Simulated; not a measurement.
# Cu2Si2Ca, PBE: a self-consistent calculation at fixed positions

Program: an electronic-structure code (development build), plane waves with its own PAW datasets. The cell is a crystal's, with a point defect. It was generated, and needn't be a real material.

## Input

Lengths are in Å, energies in eV and positions fractional. Keys for the starting density, mixing and convergence are left out.

```yaml
crystal:
  lattice:
    - [-0.018297, 4.170206, 0.007679]
    - [4.105849, -0.018297, 0.001106]
    - [2.042408, 2.06645, -5.109599]
  atoms:
    - { symbol: Cu, position: [0.440509, 0.394484, 0.162551] }
    - { symbol: Si, position: [0.554656, 0.52367, 0.780085] }
    - { symbol: Ca, position: [0.01648, 0.027425, 0.041313] }
    - { symbol: Si, position: [0.756638, 0.284429, 0.468717] }
    - { symbol: Cu, position: [0.253325, 0.720554, 0.474348] }
kpoints:
  mp_grid: { grid: [5, 5, 4], shift: [0.0, 0.0, 0.0] }
magnetization:
  spin_polarized: false
scf:
  occupations: { method: fermi_dirac }
  lower_state_search: "off"
hamiltonian:
  pseudopotentials: { kind: paw }
  xc: pbe
basis:
  ecutwfc: 420
```

## Result

- Free energy: -16338.5913 eV per cell, -3267.7183 eV per atom (its zero depends on the PAW datasets)
- Energy extrapolated to zero smearing: -16338.5619 eV per cell
- Valence electrons: 56
- k-points at the start of the run: 51
- Spin: not polarised

Electrons near each atom are the smooth valence density's integral over a sphere (radii in Å: Cu 1.40, Si 1.40, Ca 1.40). The spheres may overlap, only waves up to 11 Å⁻¹ are summed, and the values aren't ionic charges.

| Atom | Electrons |
|---|---|
| Cu 1 | 18.98 |
| Si 2 | 3.86 |
| Ca 3 | 8.60 |
| Si 4 | 3.30 |
| Cu 5 | 18.51 |

Long-wave Fourier components of the smooth valence density, as its integral over the cell times exp(-iG·r), in electrons:

| h k l | d, Å | Re | Im |
|---|---|---|---|
| 0 0 1 | 5.114 | -2.39 | -17.4 |
| 1 0 0 | 3.866 | -10.3 | -20.1 |
| 1 0 1 | 3.857 | -9.39 | 19.7 |
| 0 1 0 | 3.811 | -11.2 | 3.17 |
| 0 1 1 | 3.809 | -4.03 | -12.2 |
| 1 -1 0 | 2.939 | 5.17 | -1.17 |
| 1 1 1 | 2.913 | 5.00 | -6.28 |
| 1 0 -1 | 2.644 | 4.89 | 0.83 |
| 1 0 2 | 2.635 | 9.64 | -2.22 |
| 0 1 -1 | 2.624 | 6.97 | -25.4 |
| 0 1 2 | 2.622 | -4.76 | 21.0 |
| 0 0 2 | 2.557 | 10.9 | -9.68 |
| 1 -1 -1 | 2.550 | 27.6 | 5.06 |
| 1 -1 1 | 2.546 | 22.3 | -13.7 |

This state isn't known to be the ground state.
